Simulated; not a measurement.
# Ba2O6NaOs, PBE: a self-consistent calculation at fixed positions

Program: an electronic-structure code (development build), plane waves with its own PAW datasets. The cell is strained, with displaced atoms. It was generated, and needn't be a real material.

## Input

Lengths are in Å, energies in eV and positions fractional. Keys for the starting density, mixing and convergence are left out.

```yaml
crystal:
  lattice:
    - [-0.08473, 4.251887, 4.36502]
    - [4.104759, 0.106685, 4.173605]
    - [4.132986, 4.088699, 0.078458]
  atoms:
    - { symbol: Ba, position: [0.240722, 0.248742, 0.249078] }
    - { symbol: Ba, position: [0.759591, 0.74506, 0.75764] }
    - { symbol: O, position: [0.770911, 0.246771, 0.224553] }
    - { symbol: O, position: [0.23263, 0.783515, 0.224158] }
    - { symbol: O, position: [0.235234, 0.761848, 0.783396] }
    - { symbol: O, position: [0.775083, 0.230318, 0.795555] }
    - { symbol: O, position: [0.243309, 0.218813, 0.752859] }
    - { symbol: O, position: [0.762433, 0.759719, 0.236531] }
    - { symbol: Na, position: [0.504122, 0.471328, 0.529911] }
    - { symbol: Os, position: [0.008062, 0.002298, 0.998372] }
kpoints:
  mp_grid: { grid: [4, 4, 4], shift: [0.5, 0.0, 0.0] }
magnetization:
  spin_polarized: false
scf:
  occupations: { method: fermi_dirac }
  lower_state_search: "off"
hamiltonian:
  pseudopotentials: { kind: paw }
  xc: pbe
basis:
  ecutwfc: 420
```

## Result

- Free energy: -28179.3274 eV per cell, -2817.9327 eV per atom (its zero depends on the PAW datasets)
- Energy extrapolated to zero smearing: -28179.2447 eV per cell
- Valence electrons: 81
- k-points at the start of the run: 32
- Spin: not polarised

Electrons near each atom are the smooth valence density's integral over a sphere (radii in Å: Ba 1.40, O 0.95, Na 1.40, Os 1.40). The spheres may overlap, only waves up to 11 Å⁻¹ are summed, and the values aren't ionic charges.

| Atom | Electrons |
|---|---|
| Ba 1 | 7.36 |
| Ba 2 | 7.36 |
| O 3 | 5.65 |
| O 4 | 5.70 |
| O 5 | 5.69 |
| O 6 | 5.75 |
| O 7 | 5.68 |
| O 8 | 5.60 |
| Na 9 | 8.67 |
| Os 10 | 15.98 |

Long-wave Fourier components of the smooth valence density, as the integral over the cell of the density times exp(-iG·r), in electrons:

| h k l | d, Å | Re | Im |
|---|---|---|---|
| 1 0 0 | 4.981 | 8.68 | -0.45 |
| 1 1 1 | 4.849 | 8.35 | -0.64 |
| 0 0 1 | 4.728 | 9.75 | 1.29 |
| 0 1 0 | 4.688 | 7.97 | -1.51 |
| 1 1 0 | 4.222 | 18.3 | -1.52 |
| 0 1 1 | 4.160 | 18.5 | 0.40 |
| 1 0 1 | 4.110 | 19.1 | -1.26 |
| 2 1 1 | 3.045 | 14.2 | -1.45 |
| 1 0 -1 | 3.003 | 13.6 | 1.44 |
| 1 -1 0 | 2.942 | 13.3 | -2.80 |
| 1 2 1 | 2.925 | 13.1 | -1.48 |
| 1 1 2 | 2.906 | 13.8 | 1.41 |
| 0 1 -1 | 2.855 | 12.7 | 1.95 |
| 2 1 0 | 2.606 | 0.94 | -1.90 |

This state isn't known to be the ground state.
